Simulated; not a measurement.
# Cu2Ba2Te6Y2, a composed functional: a self-consistent calculation at fixed positions

Program: an electronic-structure code (development build), plane waves with its own PAW datasets. The cell is strained, with displaced atoms. It was generated, and needn't be a real material.

## Input

Lengths are in Å, energies in eV and positions fractional. Keys for the starting density, mixing and convergence are left out.

```yaml
crystal:
  lattice:
    - [4.47768, 0.001093, 0.000549]
    - [2.237014, -7.484958, -0.004048]
    - [-0.001408, -0.006635, -11.48704]
  atoms:
    - { symbol: Cu, position: [0.447374, 0.068166, 0.749136] }
    - { symbol: Cu, position: [0.542826, 0.946736, 0.250956] }
    - { symbol: Ba, position: [0.75808, 0.501879, 0.751847] }
    - { symbol: Ba, position: [0.248069, 0.490717, 0.24935] }
    - { symbol: Te, position: [0.382548, 0.267451, 0.950526] }
    - { symbol: Te, position: [0.621976, 0.734936, 0.432602] }
    - { symbol: Te, position: [0.623234, 0.72769, 0.056943] }
    - { symbol: Te, position: [0.371104, 0.267522, 0.561852] }
    - { symbol: "Y", position: [0.00294, 0.007363, 0.005985] }
    - { symbol: "Y", position: [0.006091, 0.00034, 0.489488] }
    - { symbol: Te, position: [0.083207, 0.85529, 0.740366] }
    - { symbol: Te, position: [0.915261, 0.133249, 0.256328] }
kpoints:
  mp_grid: { grid: [4, 3, 2], shift: [0.5, 0.0, 0.0] }
magnetization:
  spin_polarized: false
scf:
  occupations: { method: fermi_dirac }
  lower_state_search: "off"
hamiltonian:
  pseudopotentials: { kind: paw }
  xc: { exchange: { rpw86: 0.86, b88: 0.14 }, correlation: lyp }
basis:
  ecutwfc: 420
```

## Result

- Free energy: -75213.5252 eV per cell, -6267.7938 eV per atom (its zero depends on the PAW datasets)
- Energy extrapolated to zero smearing: -75213.5248 eV per cell
- Valence electrons: 176
- k-points at the start of the run: 12
- Spin: not polarised

Electrons near each atom are the smooth valence density's integral over a sphere (radii in Å: Cu 1.40, Ba 1.40, Te 1.40, Y 1.40). The spheres may overlap, only waves up to 11 Å⁻¹ are summed, and the values aren't ionic charges.

| Atom | Electrons |
|---|---|
| Cu 1 | 18.41 |
| Cu 2 | 18.52 |
| Ba 3 | 7.31 |
| Ba 4 | 7.32 |
| Te 5 | 14.26 |
| Te 6 | 14.28 |
| Te 7 | 14.23 |
| Te 8 | 14.27 |
| Y 9 | 8.81 |
| Y 10 | 8.85 |
| Te 11 | 14.26 |
| Te 12 | 14.37 |

Long-wave Fourier components of the smooth valence density, as its integral over the cell times exp(-iG·r), in electrons:

| h k l | d, Å | Re | Im |
|---|---|---|---|
| 0 0 1 | 11.487 | -0.81 | -2.22 |
| 0 1 0 | 7.486 | 48.3 | -1.72 |
| 0 1 1 | 6.275 | 9.51 | -2.83 |
| 0 1 -1 | 6.268 | -13.2 | 1.40 |
| 0 0 2 | 5.744 | -19.0 | -0.32 |
| 0 1 2 | 4.559 | -25.6 | -0.03 |
| 0 1 -2 | 4.554 | -23.7 | -1.09 |
| 1 0 0 | 4.290 | -30.7 | -1.36 |
| 1 1 0 | 4.289 | -26.2 | 0.53 |
| 1 0 -1 | 4.020 | -24.7 | 0.39 |
| 1 0 1 | 4.019 | 21.1 | 1.44 |
| 1 1 1 | 4.019 | -14.1 | -0.58 |
| 1 1 -1 | 4.018 | 13.3 | 0.42 |
| 0 0 3 | 3.829 | 8.16 | -3.25 |

This state isn't known to be the ground state.
